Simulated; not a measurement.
# Er2Sb4Cu2, r2SCAN: a self-consistent calculation at fixed positions

Program: an electronic-structure code (development build), plane waves with its own PAW datasets. The cell is a known structure type with other elements put in, then strained and with its atoms displaced. It was generated, and needn't be a real material.

## Input

Lengths are in Å, energies in eV and positions fractional. Keys for the starting density, mixing and convergence are left out.

```yaml
crystal:
  lattice:
    - [3.972215, 0.033055, 0.106812]
    - [0.033055, 3.966626, 0.00915]
    - [0.270885, 0.023206, 10.440462]
  atoms:
    - { symbol: Er, position: [0.236118, 0.237302, 0.237183] }
    - { symbol: Er, position: [0.760712, 0.736959, 0.762321] }
    - { symbol: Sb, position: [0.74364, 0.243531, 0.999927] }
    - { symbol: Sb, position: [0.229351, 0.745363, 0.002542] }
    - { symbol: Sb, position: [0.750053, 0.729868, 0.344931] }
    - { symbol: Sb, position: [0.252722, 0.271237, 0.672379] }
    - { symbol: Cu, position: [0.75066, 0.262163, 0.503289] }
    - { symbol: Cu, position: [0.250754, 0.768959, 0.499205] }
kpoints:
  mp_grid: { grid: [5, 5, 2], shift: [0.0, 0.5, 0.5] }
magnetization:
  spin_polarized: false
scf:
  occupations: { method: gaussian, width: 0.2586 }
  lower_state_search: standard
hamiltonian:
  pseudopotentials: { kind: paw }
  xc: r2scan
basis:
  ecutwfc: 500
```

## Result

- Free energy: -63456.3114 eV per cell, -7932.0389 eV per atom (its zero depends on the PAW datasets)
- Energy extrapolated to zero smearing: -63455.9234 eV per cell
- Valence electrons: 142
- k-points at the start of the run: 25
- Spin: not polarised

Electrons near each atom are the smooth valence density's integral over a sphere (radii in Å: Er 1.40, Sb 1.40, Cu 1.40). The spheres may overlap, only waves up to 11 Å⁻¹ are summed, and the values aren't ionic charges.

| Atom | Electrons |
|---|---|
| Er 1 | 20.07 |
| Er 2 | 20.11 |
| Sb 3 | 13.38 |
| Sb 4 | 13.38 |
| Sb 5 | 13.47 |
| Sb 6 | 13.44 |
| Cu 7 | 18.65 |
| Cu 8 | 18.64 |

Long-wave Fourier components of the smooth valence density, as its integral over the cell times exp(-iG·r), in electrons:

| h k l | d, Å | Re | Im |
|---|---|---|---|
| 0 0 1 | 10.429 | -20.0 | 0.88 |
| 0 0 2 | 5.215 | 10.6 | 0.21 |
| 1 0 0 | 3.968 | 3.41 | 0.12 |
| 0 1 0 | 3.966 | -2.05 | -0.05 |
| 1 0 1 | 3.775 | -14.1 | -1.46 |
| 0 1 1 | 3.712 | -13.4 | -3.78 |
| 0 1 -1 | 3.702 | 15.1 | 1.87 |
| 1 0 -1 | 3.645 | 16.4 | -0.42 |
| 0 0 3 | 3.476 | 1.00 | -3.05 |
| 1 0 2 | 3.241 | -22.4 | 1.88 |
| 0 1 2 | 3.163 | -19.5 | 1.33 |
| 0 1 -2 | 3.151 | 23.2 | 2.05 |
| 1 0 -2 | 3.080 | 18.8 | 1.72 |
| 1 1 0 | 2.829 | 0.65 | -3.20 |

This state isn't known to be the ground state.
